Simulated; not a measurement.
# Ir2PrOs2, a composed functional: a self-consistent calculation at fixed positions

Program: an electronic-structure code (development build), plane waves with its own PAW datasets. The cell is a known structure type with other elements put in, at an estimated volume. It was generated, and needn't be a real material.

## Input

Lengths are in Å, energies in eV and positions fractional. Keys for the starting density, mixing and convergence are left out.

```yaml
crystal:
  lattice:
    - [0.0, 4.132, 0.0]
    - [4.132, 0.0, 0.0]
    - [2.066, 2.066, -4.837449]
  atoms:
    - { symbol: Ir, position: [0.375, 0.375, 0.25] }
    - { symbol: Ir, position: [0.625, 0.625, 0.75] }
    - { symbol: Pr, position: [0.0, 0.0, 0.0] }
    - { symbol: Os, position: [0.75, 0.25, 0.5] }
    - { symbol: Os, position: [0.25, 0.75, 0.5] }
kpoints:
  mp_grid: { grid: [5, 5, 4], shift: [0.5, 0.5, 0.0] }
magnetization:
  spin_polarized: false
scf:
  occupations: { method: fermi_dirac }
  lower_state_search: standard
hamiltonian:
  pseudopotentials: { kind: paw }
  xc: { exchange: r2scan, correlation: pbe }
basis:
  ecutwfc: 500
```

## Result

- Free energy: -53629.3078 eV per cell, -10725.8616 eV per atom (its zero depends on the PAW datasets)
- Energy extrapolated to zero smearing: -53629.1019 eV per cell
- Valence electrons: 79
- k-points at the start of the run: 33
- Spin: not polarised

Electrons near each atom are the smooth valence density's integral over a sphere (radii in Å: Ir 1.40, Pr 1.40, Os 1.40). The spheres may overlap, only waves up to 11 Å⁻¹ are summed, and the values aren't ionic charges.

| Atom | Electrons |
|---|---|
| Ir 1 | 16.80 |
| Ir 2 | 16.80 |
| Pr 3 | 10.51 |
| Os 4 | 15.49 |
| Os 5 | 15.49 |

Long-wave Fourier components of the smooth valence density, as its integral over the cell times exp(-iG·r), in electrons:

| h k l | d, Å | Re | Im |
|---|---|---|---|
| 0 0 1 | 4.837 | -16.3 | 0.00 |
| 0 1 0 | 3.800 | -9.61 | 0.00 |
| 0 1 1 | 3.800 | -9.61 | 0.00 |
| 1 0 0 | 3.800 | -9.61 | 0.00 |
| 1 0 1 | 3.800 | -9.61 | 0.00 |
| 1 1 1 | 2.922 | 6.95 | 0.00 |
| 1 -1 0 | 2.922 | 6.94 | 0.00 |
| 0 1 2 | 2.542 | 15.9 | 0.00 |
| 0 1 -1 | 2.542 | 15.9 | 0.00 |
| 1 0 2 | 2.542 | 15.9 | 0.00 |
| 1 0 -1 | 2.542 | 15.9 | 0.00 |
| 1 1 0 | 2.501 | 18.7 | 0.00 |
| 1 1 2 | 2.501 | 18.7 | 0.00 |
| 1 -1 1 | 2.501 | 18.7 | 0.00 |

This state isn't known to be the ground state.
